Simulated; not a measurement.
# Ag2Y2Dy2, PBE: a self-consistent calculation at fixed positions

Program: an electronic-structure code (development build), plane waves with its own PAW datasets. The cell is a known structure type with other elements put in, then strained and with its atoms displaced. It was generated, and needn't be a real material.

## Input

Lengths are in Å, energies in eV and positions fractional. Keys for the starting density, mixing and convergence are left out.

```yaml
crystal:
  lattice:
    - [4.731177, -0.000909, -0.000762]
    - [-2.366375, 4.095847, 0.002072]
    - [-0.001195, 0.003062, 7.408222]
  atoms:
    - { symbol: Ag, position: [0.667943, 0.3452, 0.302277] }
    - { symbol: Ag, position: [0.347157, 0.660289, 0.8058] }
    - { symbol: "Y", position: [0.618361, 0.293918, 0.712118] }
    - { symbol: "Y", position: [0.30185, 0.661174, 0.200075] }
    - { symbol: Dy, position: [0.002395, 0.026382, 0.004549] }
    - { symbol: Dy, position: [0.00843, 0.998095, 0.50648] }
kpoints:
  mp_grid: { grid: [5, 5, 3], shift: [0.0, 0.0, 0.5] }
magnetization:
  spin_polarized: false
scf:
  occupations: { method: fermi_dirac }
  lower_state_search: "off"
hamiltonian:
  pseudopotentials: { kind: paw }
  xc: pbe
basis:
  ecutwfc: 420
```

## Result

- Free energy: -44081.6274 eV per cell, -7346.9379 eV per atom (its zero depends on the PAW datasets)
- Energy extrapolated to zero smearing: -44080.8388 eV per cell
- Valence electrons: 100
- k-points at the start of the run: 38
- Spin: not polarised

Electrons near each atom are the smooth valence density's integral over a sphere (radii in Å: Ag 1.40, Y 1.40, Dy 1.40). The spheres may overlap, only waves up to 11 Å⁻¹ are summed, and the values aren't ionic charges.

| Atom | Electrons |
|---|---|
| Ag 1 | 18.27 |
| Ag 2 | 18.32 |
| Y 3 | 9.10 |
| Y 4 | 9.09 |
| Dy 5 | 18.02 |
| Dy 6 | 17.99 |

Long-wave Fourier components of the smooth valence density, as its integral over the cell times exp(-iG·r), in electrons:

| h k l | d, Å | Re | Im |
|---|---|---|---|
| 0 0 1 | 7.408 | 1.07 | 0.29 |
| 1 -1 0 | 4.098 | 10.0 | 0.83 |
| 1 0 0 | 4.096 | 6.80 | -2.19 |
| 0 1 0 | 4.095 | 7.95 | -2.86 |
| 0 0 2 | 3.704 | -4.65 | 9.31 |
| 1 -1 -1 | 3.587 | 13.5 | 12.4 |
| 0 1 1 | 3.585 | -12.2 | 10.6 |
| 1 0 1 | 3.585 | 12.7 | -13.7 |
| 1 -1 1 | 3.584 | -14.6 | 16.4 |
| 1 0 -1 | 3.584 | -12.8 | -6.78 |
| 0 1 -1 | 3.583 | 10.6 | 6.29 |
| 1 -1 -2 | 2.749 | 35.6 | 6.88 |
| 0 1 2 | 2.748 | 36.2 | -8.57 |
| 1 0 2 | 2.748 | 36.3 | -7.83 |

This state isn't known to be the ground state.
